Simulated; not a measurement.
# Cd2Fe2O6, PBE: a self-consistent calculation at fixed positions

Program: an electronic-structure code (development build), plane waves with its own PAW datasets. The cell is a known structure type with other elements put in, at an estimated volume. It was generated, and needn't be a real material.

## Input

Lengths are in Å, energies in eV and positions fractional. Keys for the starting density, mixing and convergence are left out.

```yaml
crystal:
  lattice:
    - [3.327618, 0.0, 0.0]
    - [-1.663809, 2.881806, 0.0]
    - [0.0, 0.0, 12.177263]
  atoms:
    - { symbol: Cd, position: [0.0, 0.0, 0.0] }
    - { symbol: Cd, position: [0.0, 0.0, 0.5] }
    - { symbol: Fe, position: [0.66667, 0.33333, 0.25] }
    - { symbol: Fe, position: [0.33333, 0.66667, 0.75] }
    - { symbol: O, position: [0.66667, 0.33333, 0.085] }
    - { symbol: O, position: [0.33333, 0.66667, 0.585] }
    - { symbol: O, position: [0.66667, 0.33333, 0.415] }
    - { symbol: O, position: [0.33333, 0.66667, 0.915] }
    - { symbol: O, position: [0.0, 0.0, 0.25] }
    - { symbol: O, position: [0.0, 0.0, 0.75] }
kpoints:
  mp_grid: { grid: [6, 6, 2], shift: [0.0, 0.0, 0.5] }
magnetization:
  spin_polarized: false
scf:
  occupations: { method: fermi_dirac }
  lower_state_search: "off"
hamiltonian:
  pseudopotentials: { kind: paw }
  xc: pbe
basis:
  ecutwfc: 420
```

## Result

- Free energy: -28867.1548 eV per cell, -2886.7155 eV per atom (its zero depends on the PAW datasets)
- Energy extrapolated to zero smearing: -28866.9000 eV per cell
- Valence electrons: 108
- k-points at the start of the run: 7
- Spin: not polarised

Electrons near each atom are the smooth valence density's integral over a sphere (radii in Å: Cd 1.40, Fe 1.40, O 0.95). The spheres may overlap, only waves up to 11 Å⁻¹ are summed, and the values aren't ionic charges.

| Atom | Electrons |
|---|---|
| Cd 1 | 19.01 |
| Cd 2 | 19.01 |
| Fe 3 | 16.15 |
| Fe 4 | 16.15 |
| O 5 | 5.60 |
| O 6 | 5.60 |
| O 7 | 5.60 |
| O 8 | 5.60 |
| O 9 | 5.62 |
| O 10 | 5.62 |

Long-wave Fourier components of the smooth valence density, as its integral over the cell times exp(-iG·r), in electrons:

| h k l | d, Å | Re | Im |
|---|---|---|---|
| 0 0 2 | 6.089 | 6.56 | 0.00 |
| 0 0 4 | 3.044 | 48.9 | 0.00 |
| 0 1 0 | 2.882 | 15.1 | 0.00 |
| 1 0 0 | 2.882 | 15.1 | 0.00 |
| 1 -1 0 | 2.882 | 15.1 | 0.00 |
| 0 1 1 | 2.804 | -26.3 | 0.00 |
| 0 1 -1 | 2.804 | 26.3 | 0.00 |
| 1 0 1 | 2.804 | 26.3 | 0.00 |
| 1 0 -1 | 2.804 | -26.3 | 0.00 |
| 1 -1 1 | 2.804 | -26.3 | 0.00 |
| 1 -1 -1 | 2.804 | 26.3 | 0.00 |
| 0 1 2 | 2.605 | 22.8 | 0.00 |
| 0 1 -2 | 2.605 | 22.8 | 0.00 |
| 1 0 2 | 2.605 | 22.8 | 0.00 |

This state isn't known to be the ground state.
